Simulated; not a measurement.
# GaNCa3, r2SCAN with spin-orbit coupling: a self-consistent calculation at fixed positions

Program: an electronic-structure code (development build), plane waves with its own PAW datasets. The cell is a known structure type with other elements put in, then strained and with its atoms displaced. It was generated, and needn't be a real material.

## Input

Lengths are in Å, energies in eV and positions fractional. Keys for the starting density, mixing and convergence are left out.

```yaml
crystal:
  lattice:
    - [4.74275, 0.075158, -0.081942]
    - [0.075158, 4.808005, 0.043412]
    - [-0.081942, 0.043412, 4.762506]
  atoms:
    - { symbol: Ga, position: [0.49362, 0.504323, 0.513013] }
    - { symbol: "N", position: [0.002927, 0.980547, 0.993206] }
    - { symbol: Ca, position: [0.009846, 0.487691, 0.498996] }
    - { symbol: Ca, position: [0.5029, 0.005677, 0.507836] }
    - { symbol: Ca, position: [0.490375, 0.501181, 0.996581] }
kpoints:
  mp_grid: { grid: [4, 4, 4], shift: [0.5, 0.0, 0.0] }
magnetization:
  noncollinear: true
  spin_orbit: true
scf:
  occupations: { method: gaussian, width: 0.0884 }
hamiltonian:
  pseudopotentials: { kind: paw_fr }
  xc: r2scan
basis:
  ecutwfc: 500
```

## Result

- Free energy: -9628.6104 eV per cell, -1925.7221 eV per atom (its zero depends on the PAW datasets)
- Energy extrapolated to zero smearing: -9628.6016 eV per cell
- Valence electrons: 48
- k-points at the start of the run: 32
- Spin: spinor wavefunctions, with every site's spin moment under 0.01 μB

Electrons near each atom are the smooth valence density's integral over a sphere (radii in Å: Ga 1.40, N 1.02, Ca 1.40). The spheres may overlap, only waves up to 11 Å⁻¹ are summed, and the values aren't ionic charges.

| Atom | Electrons |
|---|---|
| Ga 1 | 13.06 |
| N 2 | 4.32 |
| Ca 3 | 8.80 |
| Ca 4 | 8.76 |
| Ca 5 | 8.79 |

Long-wave Fourier components of the smooth valence density, as its integral over the cell times exp(-iG·r), in electrons:

| h k l | d, Å | Re | Im |
|---|---|---|---|
| 0 1 0 | 4.806 | -14.4 | 0.07 |
| 0 0 1 | 4.760 | -14.3 | 1.62 |
| 1 0 0 | 4.739 | -14.3 | -1.33 |
| 1 1 0 | 3.429 | 7.63 | 1.11 |
| 1 0 -1 | 3.418 | 7.57 | 1.35 |
| 0 1 1 | 3.414 | 7.53 | 0.52 |
| 0 1 -1 | 3.350 | 7.54 | 1.37 |
| 1 -1 0 | 3.322 | 7.52 | 1.27 |
| 1 0 1 | 3.301 | 7.52 | -0.88 |
| 1 1 -1 | 2.798 | 10.3 | -0.46 |
| 1 -1 -1 | 2.773 | 10.1 | -2.02 |
| 1 1 1 | 2.767 | 10.1 | 1.00 |
| 1 -1 1 | 2.677 | 9.65 | -0.55 |
| 0 2 0 | 2.403 | 23.9 | 0.54 |

This state isn't known to be the ground state.
